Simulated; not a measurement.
# Mn2IrSn, PBEsol with spin-orbit coupling: a self-consistent calculation at fixed positions

Program: an electronic-structure code (development build), plane waves with its own PAW datasets. The cell is a known structure type with other elements put in, at an estimated volume. It was generated, and needn't be a real material.

## Input

Lengths are in Å, energies in eV and positions fractional. Keys for the starting density, mixing and convergence are left out.

```yaml
crystal:
  lattice:
    - [4.05880534, 0.0, 0.0]
    - [0.0, 4.05880534, 0.0]
    - [0.0, 0.0, 4.05880534]
  atoms:
    - { symbol: Mn, position: [0.0, 0.0, 0.0], spin: 2.87, spin_axis: [0.29607, -0.68886, -0.66167] }
    - { symbol: Mn, position: [0.0, 0.5, 0.5], spin: 2.87, spin_axis: [0.68081, -0.68425, 0.26134] }
    - { symbol: Ir, position: [0.5, 0.0, 0.5] }
    - { symbol: Sn, position: [0.5, 0.5, 0.0] }
kpoints:
  mp_grid: { grid: [5, 5, 5], shift: [0.0, 0.0, 0.0] }
magnetization:
  noncollinear: true
  spin_orbit: true
scf:
  occupations: { method: fermi_dirac }
hamiltonian:
  pseudopotentials: { kind: paw_fr }
  xc: pbesol
basis:
  ecutwfc: 420
```

## Result

The moments were held by a constraint that the input above leaves out: spin_locking {"lock_directions": true}.

- Free energy: -25519.6018 eV per cell, -6379.9004 eV per atom (its zero depends on the PAW datasets)
- Energy extrapolated to zero smearing: -25519.5521 eV per cell
- Valence electrons: 61
- k-points at the start of the run: 63
- Spin: spinor wavefunctions
- Total spin moment of the cell: about (3.4, -4.8, -1.4) μB

Electrons near each atom are the smooth valence density's integral over a sphere (radii in Å: Mn 1.40, Ir 1.40, Sn 1.40). The spheres may overlap, only waves up to 11 Å⁻¹ are summed, and the values aren't ionic charges. The spin moments are the program's own, under a smooth weight round each atom that overlaps its neighbours', so an atom can show some of a neighbour's spin and they needn't add up to the total.

| Atom | Electrons | Spin moment (x, y, z), μB |
|---|---|---|
| Mn 1 | 14.24 | 0.94, -2.18, -2.08 |
| Mn 2 | 14.24 | 2.15, -2.16, 0.81 |
| Ir 3 | 15.84 | 0.07, -0.09, -0.03 |
| Sn 4 | 12.41 | -0.03, 0.04, 0.01 |

Long-wave Fourier components of the smooth valence density, as the integral over the cell of the density times exp(-iG·r), in electrons:

| h k l | d, Å | Re | Im |
|---|---|---|---|
| 0 0 1 | 4.059 | -2.50 | 0.00 |
| 0 1 0 | 4.059 | 2.50 | 0.00 |
| 1 0 0 | 4.059 | 1.46 | 0.00 |
| 0 1 1 | 2.870 | 2.80 | 0.00 |
| 0 1 -1 | 2.870 | 2.80 | 0.00 |
| 1 0 1 | 2.870 | 1.63 | 0.00 |
| 1 0 -1 | 2.870 | 1.63 | 0.00 |
| 1 1 0 | 2.870 | -1.63 | 0.00 |
| 1 -1 0 | 2.870 | -1.63 | 0.00 |
| 1 1 1 | 2.343 | 30.9 | 0.00 |
| 1 1 -1 | 2.343 | 30.9 | 0.00 |
| 1 -1 1 | 2.343 | 30.9 | 0.00 |
| 1 -1 -1 | 2.343 | 30.9 | 0.00 |
| 0 0 2 | 2.029 | 26.3 | 0.00 |
